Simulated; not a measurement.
# Ge2Cl8, a composed functional: a self-consistent calculation at fixed positions

Program: an electronic-structure code (development build), plane waves with its own PAW datasets. The cell is a known structure type with other elements put in, then strained and with its atoms displaced. It was generated, and needn't be a real material.

## Input

Lengths are in Å, energies in eV and positions fractional. Keys for the starting density, mixing and convergence are left out.

```yaml
crystal:
  lattice:
    - [0.197144, 5.236365, -0.071835]
    - [2.597351, -2.592248, 5.274747]
    - [8.249937, 2.980061, -5.367246]
  atoms:
    - { symbol: Ge, position: [0.212776, 0.711468, 0.75009] }
    - { symbol: Ge, position: [0.802178, 0.288874, 0.257972] }
    - { symbol: Cl, position: [0.814712, 0.483754, 0.708094] }
    - { symbol: Cl, position: [0.136287, 0.06428, 0.826683] }
    - { symbol: Cl, position: [0.12225, 0.625794, 0.303739] }
    - { symbol: Cl, position: [0.824932, 0.940375, 0.192464] }
    - { symbol: Cl, position: [0.382299, 0.659798, 0.954555] }
    - { symbol: Cl, position: [0.66755, 0.809014, 0.560013] }
    - { symbol: Cl, position: [0.658046, 0.281812, 0.056308] }
    - { symbol: Cl, position: [0.383453, 0.154746, 0.40969] }
kpoints:
  mp_grid: { grid: [4, 3, 2], shift: [0.0, 0.0, 0.0] }
magnetization:
  spin_polarized: false
scf:
  occupations: { method: fermi_dirac }
  lower_state_search: "off"
hamiltonian:
  pseudopotentials: { kind: paw }
  xc: { exchange: { pbe: 0.13, rpbe: 0.87 }, correlation: pbe }
basis:
  ecutwfc: 420
```

## Result

- Free energy: -17267.9568 eV per cell, -1726.7957 eV per atom (its zero depends on the PAW datasets)
- Energy extrapolated to zero smearing: -17267.9516 eV per cell
- Valence electrons: 84
- k-points at the start of the run: 14
- Spin: not polarised

Electrons near each atom are the smooth valence density's integral over a sphere (radii in Å: Ge 1.40, Cl 1.28). The spheres may overlap, only waves up to 11 Å⁻¹ are summed, and the values aren't ionic charges.

| Atom | Electrons |
|---|---|
| Ge 1 | 12.67 |
| Ge 2 | 12.98 |
| Cl 3 | 6.19 |
| Cl 4 | 6.11 |
| Cl 5 | 6.14 |
| Cl 6 | 6.17 |
| Cl 7 | 6.03 |
| Cl 8 | 6.08 |
| Cl 9 | 6.12 |
| Cl 10 | 6.20 |

Long-wave Fourier components of the smooth valence density, as its integral over the cell times exp(-iG·r), in electrons:

| h k l | d, Å | Re | Im |
|---|---|---|---|
| 0 0 1 | 9.665 | 1.75 | -1.69 |
| 0 1 0 | 5.859 | -3.67 | 3.21 |
| 0 1 -1 | 5.260 | 21.2 | 0.83 |
| 0 0 2 | 4.833 | -24.0 | 3.21 |
| 0 1 1 | 4.793 | -23.1 | -5.47 |
| 1 -1 1 | 4.729 | 1.84 | 8.31 |
| 1 0 1 | 4.693 | 20.5 | -2.03 |
| 1 0 0 | 4.631 | 4.58 | 3.57 |
| 1 -1 0 | 4.489 | -22.3 | -2.01 |
| 1 -1 2 | 4.042 | 25.0 | 2.32 |
| 0 1 -2 | 3.936 | 2.69 | -2.11 |
| 1 0 2 | 3.904 | -2.87 | 0.71 |
| 1 0 -1 | 3.800 | -19.3 | -0.66 |
| 1 -1 -1 | 3.629 | -4.09 | -1.28 |

This state isn't known to be the ground state.
